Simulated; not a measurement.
# KH, a composed functional: a self-consistent calculation at fixed positions

Program: an electronic-structure code (development build), plane waves with its own PAW datasets. The cell matches entry 9008653 of the Crystallography Open Database, at 1.000 times its volume per atom.

## Input

Lengths are in Å, energies in eV and positions fractional. Keys for the starting density, mixing and convergence are left out.

```yaml
crystal:
  lattice:
    - [0.0, 2.850383, 2.850383]
    - [2.850383, 0.0, 2.850383]
    - [2.850383, 2.850383, 0.0]
  atoms:
    - { symbol: K, position: [0.0, 0.0, 0.0] }
    - { symbol: H, position: [0.5, 0.5, 0.5] }
kpoints:
  mp_grid: { grid: [6, 6, 6], shift: [0.0, 0.0, 0.0] }
magnetization:
  spin_polarized: false
scf:
  occupations: { method: cold, width: 0.0811 }
  lower_state_search: "off"
hamiltonian:
  pseudopotentials: { kind: paw }
  xc: { exchange: { rpw86: 0.37, b88: 0.63 }, correlation: lda }
basis:
  ecutwfc: 420
```

## Result

- Free energy: -1585.0043 eV per cell, -792.5022 eV per atom (its zero depends on the PAW datasets)
- Energy extrapolated to zero smearing: -1585.0043 eV per cell
- Valence electrons: 10
- k-points at the start of the run: 16
- Spin: not polarised

Electrons near each atom are the smooth valence density's integral over a sphere (radii in Å: K 1.40, H 0.66). The spheres may overlap, only waves up to 11 Å⁻¹ are summed, and the values aren't ionic charges.

| Atom | Electrons |
|---|---|
| K 1 | 7.83 |
| H 2 | 0.64 |

Long-wave Fourier components of the smooth valence density, as its integral over the cell times exp(-iG·r), in electrons:

| h k l | d, Å | Re | Im |
|---|---|---|---|
| 0 0 1 | 3.291 | 4.52 | 0.00 |
| 0 1 0 | 3.291 | 4.52 | 0.00 |
| 1 0 0 | 3.291 | 4.52 | 0.00 |
| 1 1 1 | 3.291 | 4.52 | 0.00 |
| 0 1 1 | 2.850 | 5.70 | 0.00 |
| 1 0 1 | 2.850 | 5.70 | 0.00 |
| 1 1 0 | 2.850 | 5.70 | 0.00 |
| 0 1 -1 | 2.015 | 3.48 | 0.00 |
| 1 0 -1 | 2.015 | 3.48 | 0.00 |
| 1 1 2 | 2.015 | 3.48 | 0.00 |
| 1 2 1 | 2.015 | 3.48 | 0.00 |
| 1 -1 0 | 2.015 | 3.48 | 0.00 |
| 2 1 1 | 2.015 | 3.48 | 0.00 |
| 0 1 2 | 1.719 | 1.77 | 0.00 |

This state isn't known to be the ground state.
